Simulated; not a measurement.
# Si3O2Y2, a composed functional: a self-consistent calculation at fixed positions

Program: an electronic-structure code (development build), plane waves with its own PAW datasets. The cell is a known structure type with other elements put in, at an estimated volume. It was generated, and needn't be a real material.

## Input

Lengths are in Å, energies in eV and positions fractional. Keys for the starting density, mixing and convergence are left out.

```yaml
crystal:
  lattice:
    - [3.780908, 0.0, 0.0]
    - [1.890454, -7.64232, 0.0]
    - [0.0, 0.0, -4.031858]
  atoms:
    - { symbol: Si, position: [0.0, 0.0, 0.0] }
    - { symbol: O, position: [0.1048, 0.7904, 0.0] }
    - { symbol: O, position: [0.8952, 0.2096, 0.0] }
    - { symbol: Si, position: [0.2175, 0.565, 0.0] }
    - { symbol: Si, position: [0.7825, 0.435, 0.0] }
    - { symbol: "Y", position: [0.36452, 0.27096, 0.5] }
    - { symbol: "Y", position: [0.63548, 0.72904, 0.5] }
kpoints:
  mp_grid: { grid: [5, 3, 5], shift: [0.0, 0.0, 0.5] }
magnetization:
  spin_polarized: false
scf:
  occupations: { method: fermi_dirac }
  lower_state_search: "off"
hamiltonian:
  pseudopotentials: { kind: paw }
  xc: { exchange: { b88: 0.74, slater: 0.26 }, correlation: vwn5 }
basis:
  ecutwfc: 420
```

## Result

- Free energy: -10796.1459 eV per cell, -1542.3066 eV per atom (its zero depends on the PAW datasets)
- Energy extrapolated to zero smearing: -10796.0905 eV per cell
- Valence electrons: 46
- k-points at the start of the run: 24
- Spin: not polarised

Electrons near each atom are the smooth valence density's integral over a sphere (radii in Å: Si 1.40, O 0.95, Y 1.40). The spheres may overlap, only waves up to 11 Å⁻¹ are summed, and the values aren't ionic charges.

| Atom | Electrons |
|---|---|
| Si 1 | 5.35 |
| O 2 | 5.95 |
| O 3 | 5.95 |
| Si 4 | 4.61 |
| Si 5 | 4.61 |
| Y 6 | 8.89 |
| Y 7 | 8.89 |

Long-wave Fourier components of the smooth valence density, as its integral over the cell times exp(-iG·r), in electrons:

| h k l | d, Å | Re | Im |
|---|---|---|---|
| 0 1 0 | 7.642 | -2.52 | 0.00 |
| 0 0 1 | 4.032 | 2.09 | 0.00 |
| 0 2 0 | 3.821 | -16.7 | 0.00 |
| 1 0 0 | 3.670 | 1.54 | 0.00 |
| 1 1 0 | 3.670 | 1.55 | 0.00 |
| 0 1 1 | 3.566 | 2.64 | 0.00 |
| 0 1 -1 | 3.566 | 2.64 | 0.00 |
| 1 2 0 | 3.036 | 5.21 | 0.00 |
| 1 -1 0 | 3.036 | 5.21 | 0.00 |
| 0 2 1 | 2.773 | 3.89 | 0.00 |
| 0 2 -1 | 2.773 | 3.89 | 0.00 |
| 1 0 1 | 2.714 | 13.6 | 0.00 |
| 1 0 -1 | 2.714 | 13.6 | 0.00 |
| 1 1 1 | 2.714 | 13.6 | 0.00 |

This state isn't known to be the ground state.
